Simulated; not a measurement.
# PbTiO3, r2SCAN: a self-consistent calculation at fixed positions

Program: an electronic-structure code (development build), plane waves with its own PAW datasets. The cell matches entry 2107529 of the Crystallography Open Database, at 1.009 times its volume per atom.

## Input

Lengths are in Å, energies in eV and positions fractional. Keys for the starting density, mixing and convergence are left out.

```yaml
crystal:
  lattice:
    - [3.97554367, 0.0, 0.0]
    - [0.0, 3.97554367, 0.0]
    - [0.0, 0.0, 3.97554367]
  atoms:
    - { symbol: Pb, position: [0.0, 0.0, 0.0] }
    - { symbol: Ti, position: [0.5, 0.5, 0.5] }
    - { symbol: O, position: [0.0, 0.5, 0.5] }
    - { symbol: O, position: [0.5, 0.0, 0.5] }
    - { symbol: O, position: [0.5, 0.5, 0.0] }
kpoints:
  mp_grid: { grid: [5, 5, 5], shift: [0.0, 0.0, 0.0] }
magnetization:
  spin_polarized: false
scf:
  occupations: { method: fermi_dirac }
  lower_state_search: "off"
hamiltonian:
  pseudopotentials: { kind: paw }
  xc: r2scan
basis:
  ecutwfc: 500
```

## Result

- Free energy: -16135.7264 eV per cell, -3227.1453 eV per atom (its zero depends on the PAW datasets)
- Energy extrapolated to zero smearing: -16135.7264 eV per cell
- Valence electrons: 44
- k-points at the start of the run: 10
- Spin: not polarised

Electrons near each atom are the smooth valence density's integral over a sphere (radii in Å: Pb 1.40, Ti 1.40, O 0.95). The spheres may overlap, only waves up to 11 Å⁻¹ are summed, and the values aren't ionic charges.

| Atom | Electrons |
|---|---|
| Pb 1 | 11.74 |
| Ti 2 | 11.69 |
| O 3 | 5.72 |
| O 4 | 5.72 |
| O 5 | 5.72 |

Long-wave Fourier components of the smooth valence density, as its integral over the cell times exp(-iG·r), in electrons:

| h k l | d, Å | Re | Im |
|---|---|---|---|
| 0 0 1 | 3.975 | -4.35 | 0.00 |
| 0 1 0 | 3.975 | -4.35 | 0.00 |
| 1 0 0 | 3.975 | -4.35 | 0.00 |
| 0 1 1 | 2.811 | 9.36 | 0.00 |
| 0 1 -1 | 2.811 | 9.36 | 0.00 |
| 1 0 1 | 2.811 | 9.36 | 0.00 |
| 1 0 -1 | 2.811 | 9.36 | 0.00 |
| 1 1 0 | 2.811 | 9.36 | 0.00 |
| 1 -1 0 | 2.811 | 9.36 | 0.00 |
| 1 1 1 | 2.295 | 10.7 | 0.00 |
| 1 1 -1 | 2.295 | 10.7 | 0.00 |
| 1 -1 1 | 2.295 | 10.7 | 0.00 |
| 1 -1 -1 | 2.295 | 10.7 | 0.00 |
| 0 0 2 | 1.988 | 18.0 | 0.00 |

This state isn't known to be the ground state.
